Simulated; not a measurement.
# Al2HgS4, r2SCAN: a self-consistent calculation at fixed positions

Program: an electronic-structure code (development build), plane waves with its own PAW datasets. The cell matches entry 1537365 of the Crystallography Open Database, at 1.009 times its volume per atom.

## Input

Lengths are in Å, energies in eV and positions fractional. Keys for the starting density, mixing and convergence are left out.

```yaml
crystal:
  lattice:
    - [0.0, 5.50459, 0.0]
    - [5.50459, 0.0, 0.0]
    - [2.752295, 2.752295, -5.145507]
  atoms:
    - { symbol: Al, position: [0.5, 0.5, 0.0] }
    - { symbol: Hg, position: [0.0, 0.0, 0.0] }
    - { symbol: Al, position: [0.75, 0.25, 0.5] }
    - { symbol: S, position: [0.397, 0.417, 0.726] }
    - { symbol: S, position: [0.583, 0.123, 0.274] }
    - { symbol: S, position: [0.877, 0.857, 0.726] }
    - { symbol: S, position: [0.143, 0.603, 0.274] }
kpoints:
  mp_grid: { grid: [4, 4, 4], shift: [0.0, 0.0, 0.5] }
magnetization:
  spin_polarized: false
scf:
  occupations: { method: fermi_dirac }
  lower_state_search: "off"
hamiltonian:
  pseudopotentials: { kind: paw }
  xc: r2scan
basis:
  ecutwfc: 500
```

## Result

- Free energy: -18538.6306 eV per cell, -2648.3758 eV per atom (its zero depends on the PAW datasets)
- Energy extrapolated to zero smearing: -18538.6306 eV per cell
- Valence electrons: 50
- k-points at the start of the run: 12
- Spin: not polarised

Electrons near each atom are the smooth valence density's integral over a sphere (radii in Å: Al 1.40, Hg 1.40, S 1.32). The spheres may overlap, only waves up to 11 Å⁻¹ are summed, and the values aren't ionic charges.

| Atom | Electrons |
|---|---|
| Al 1 | 2.40 |
| Hg 2 | 18.63 |
| Al 3 | 2.19 |
| S 4 | 5.43 |
| S 5 | 5.43 |
| S 6 | 5.43 |
| S 7 | 5.43 |

Long-wave Fourier components of the smooth valence density, as its integral over the cell times exp(-iG·r), in electrons:

| h k l | d, Å | Re | Im |
|---|---|---|---|
| 0 0 1 | 5.146 | 13.9 | 0.00 |
| 0 1 0 | 4.854 | 13.5 | -0.57 |
| 1 0 0 | 4.854 | 13.5 | 0.57 |
| 0 1 1 | 4.854 | 13.5 | 0.57 |
| 1 0 1 | 4.854 | 13.5 | -0.57 |
| 1 1 1 | 3.892 | 15.0 | 0.00 |
| 1 -1 0 | 3.892 | 15.0 | 0.00 |
| 1 1 0 | 3.104 | 13.8 | 11.0 |
| 1 1 2 | 3.104 | 13.8 | -11.0 |
| 1 -1 1 | 3.104 | 13.8 | 11.0 |
| 1 -1 -1 | 3.104 | 13.8 | -11.0 |
| 0 1 2 | 2.911 | 12.9 | -0.57 |
| 0 1 -1 | 2.911 | 12.9 | 0.57 |
| 1 0 2 | 2.911 | 12.9 | 0.57 |

This state isn't known to be the ground state.
